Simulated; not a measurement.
# Mg2Na2O6C2, RPBE: a self-consistent calculation at fixed positions

Program: an electronic-structure code (development build), plane waves with its own PAW datasets. The cell is a known structure type with other elements put in, at an estimated volume, with no exact symmetry. It was generated, and needn't be a real material.

## Input

Lengths are in Å, energies in eV and positions fractional. Keys for the starting density, mixing and convergence are left out.

```yaml
crystal:
  lattice:
    - [5.00670484, -0.08496396, -0.10953263]
    - [2.57792977, -4.39749314, -0.08719344]
    - [1.04896842, -0.05593733, -5.4634275]
  atoms:
    - { symbol: Mg, position: [0.985932, 0.004513, 0.002059] }
    - { symbol: Mg, position: [0.986622, 0.011774, 0.501556] }
    - { symbol: Na, position: [0.304794, 0.353356, 0.770292] }
    - { symbol: Na, position: [0.703678, 0.678627, 0.231774] }
    - { symbol: O, position: [0.840491, 0.800666, 0.780333] }
    - { symbol: O, position: [0.364489, 0.794857, 0.711349] }
    - { symbol: O, position: [0.178586, 0.174072, 0.215716] }
    - { symbol: O, position: [0.617654, 0.159299, 0.295836] }
    - { symbol: O, position: [0.852048, 0.322058, 0.751902] }
    - { symbol: O, position: [0.197954, 0.616222, 0.260399] }
    - { symbol: C, position: [0.673849, 0.652399, 0.731552] }
    - { symbol: C, position: [0.346823, 0.355067, 0.239003] }
kpoints:
  mp_grid: { grid: [4, 4, 4], shift: [0.0, 0.5, 0.0] }
magnetization:
  spin_polarized: false
scf:
  occupations: { method: fermi_dirac }
  lower_state_search: "off"
hamiltonian:
  pseudopotentials: { kind: paw }
  xc: rpbe
basis:
  ecutwfc: 420
```

## Result

- Free energy: -10750.7313 eV per cell, -895.8943 eV per atom (its zero depends on the PAW datasets)
- Energy extrapolated to zero smearing: -10750.6446 eV per cell
- Valence electrons: 82
- k-points at the start of the run: 32
- Spin: not polarised

Electrons near each atom are the smooth valence density's integral over a sphere (radii in Å: Mg 1.40, Na 1.40, O 0.95, C 1.06). The spheres may overlap, only waves up to 11 Å⁻¹ are summed, and the values aren't ionic charges.

| Atom | Electrons |
|---|---|
| Mg 1 | 9.69 |
| Mg 2 | 9.76 |
| Na 3 | 8.45 |
| Na 4 | 8.43 |
| O 5 | 5.84 |
| O 6 | 5.94 |
| O 7 | 5.78 |
| O 8 | 6.06 |
| O 9 | 5.90 |
| O 10 | 6.24 |
| C 11 | 4.86 |
| C 12 | 6.05 |

Long-wave Fourier components of the smooth valence density, as its integral over the cell times exp(-iG·r), in electrons:

| h k l | d, Å | Re | Im |
|---|---|---|---|
| 0 0 1 | 5.439 | 0.80 | 0.20 |
| 0 1 0 | 4.353 | 7.25 | -0.28 |
| 1 1 0 | 4.323 | 6.00 | 2.65 |
| 1 0 0 | 4.212 | 11.1 | 0.33 |
| 1 1 1 | 3.753 | 0.70 | 3.31 |
| 1 0 1 | 3.651 | 1.05 | 1.74 |
| 0 1 1 | 3.421 | -2.49 | -2.03 |
| 0 1 -1 | 3.376 | 0.63 | 1.11 |
| 1 1 -1 | 3.106 | -6.01 | -2.52 |
| 1 0 -1 | 3.081 | 2.36 | -2.39 |
| 0 0 2 | 2.719 | -25.7 | -0.12 |
| 1 1 2 | 2.531 | 11.7 | -1.17 |
| 1 2 0 | 2.530 | 20.4 | -3.37 |
| 1 0 2 | 2.490 | 13.7 | 1.92 |

This state isn't known to be the ground state.
